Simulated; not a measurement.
# SrSi2Au2, r2SCAN: a self-consistent calculation at fixed positions

Program: an electronic-structure code (development build), plane waves with its own PAW datasets. The cell is a known structure type with other elements put in, then strained and with its atoms displaced. It was generated, and needn't be a real material.

## Input

Lengths are in Å, energies in eV and positions fractional. Keys for the starting density, mixing and convergence are left out.

```yaml
crystal:
  lattice:
    - [-0.06771, 4.410779, 0.007724]
    - [4.488282, -0.06771, 0.053411]
    - [2.147602, 2.162469, -5.21307]
  atoms:
    - { symbol: Sr, position: [0.982761, 0.058719, 0.017884] }
    - { symbol: Si, position: [0.443541, 0.420919, 0.209295] }
    - { symbol: Si, position: [0.557194, 0.554564, 0.801574] }
    - { symbol: Au, position: [0.823593, 0.34392, 0.4458] }
    - { symbol: Au, position: [0.323225, 0.773062, 0.499602] }
kpoints:
  mp_grid: { grid: [5, 4, 4], shift: [0.0, 0.5, 0.0] }
magnetization:
  spin_polarized: false
scf:
  occupations: { method: fermi_dirac }
  lower_state_search: "off"
hamiltonian:
  pseudopotentials: { kind: paw }
  xc: r2scan
basis:
  ecutwfc: 500
```

## Result

- Free energy: -31161.7338 eV per cell, -6232.3468 eV per atom (its zero depends on the PAW datasets)
- Energy extrapolated to zero smearing: -31161.7073 eV per cell
- Valence electrons: 56
- k-points at the start of the run: 40
- Spin: not polarised

Electrons near each atom are the smooth valence density's integral over a sphere (radii in Å: Sr 1.40, Si 1.40, Au 1.40). The spheres may overlap, only waves up to 11 Å⁻¹ are summed, and the values aren't ionic charges.

| Atom | Electrons |
|---|---|
| Sr 1 | 8.11 |
| Si 2 | 3.58 |
| Si 3 | 3.58 |
| Au 4 | 17.96 |
| Au 5 | 17.95 |

Long-wave Fourier components of the smooth valence density, as the integral over the cell of the density times exp(-iG·r), in electrons:

| h k l | d, Å | Re | Im |
|---|---|---|---|
| 0 0 1 | 5.242 | -22.3 | -6.29 |
| 0 1 0 | 4.160 | -3.91 | -0.27 |
| 0 1 1 | 4.089 | 4.37 | -3.34 |
| 1 0 0 | 4.070 | 2.46 | 0.69 |
| 1 0 1 | 4.059 | 8.41 | -1.33 |
| 1 -1 0 | 3.194 | -17.2 | 4.35 |
| 1 1 1 | 3.098 | -12.6 | 13.1 |
| 0 1 -1 | 2.789 | 11.4 | -5.37 |
| 1 -1 1 | 2.745 | 24.1 | 2.92 |
| 1 0 -1 | 2.744 | 1.02 | 3.07 |
| 1 0 2 | 2.734 | -2.22 | 0.32 |
| 0 1 2 | 2.725 | 6.59 | -2.32 |
| 1 -1 -1 | 2.710 | 24.4 | -3.37 |
| 1 1 0 | 2.690 | 18.8 | -16.1 |

This state isn't known to be the ground state.
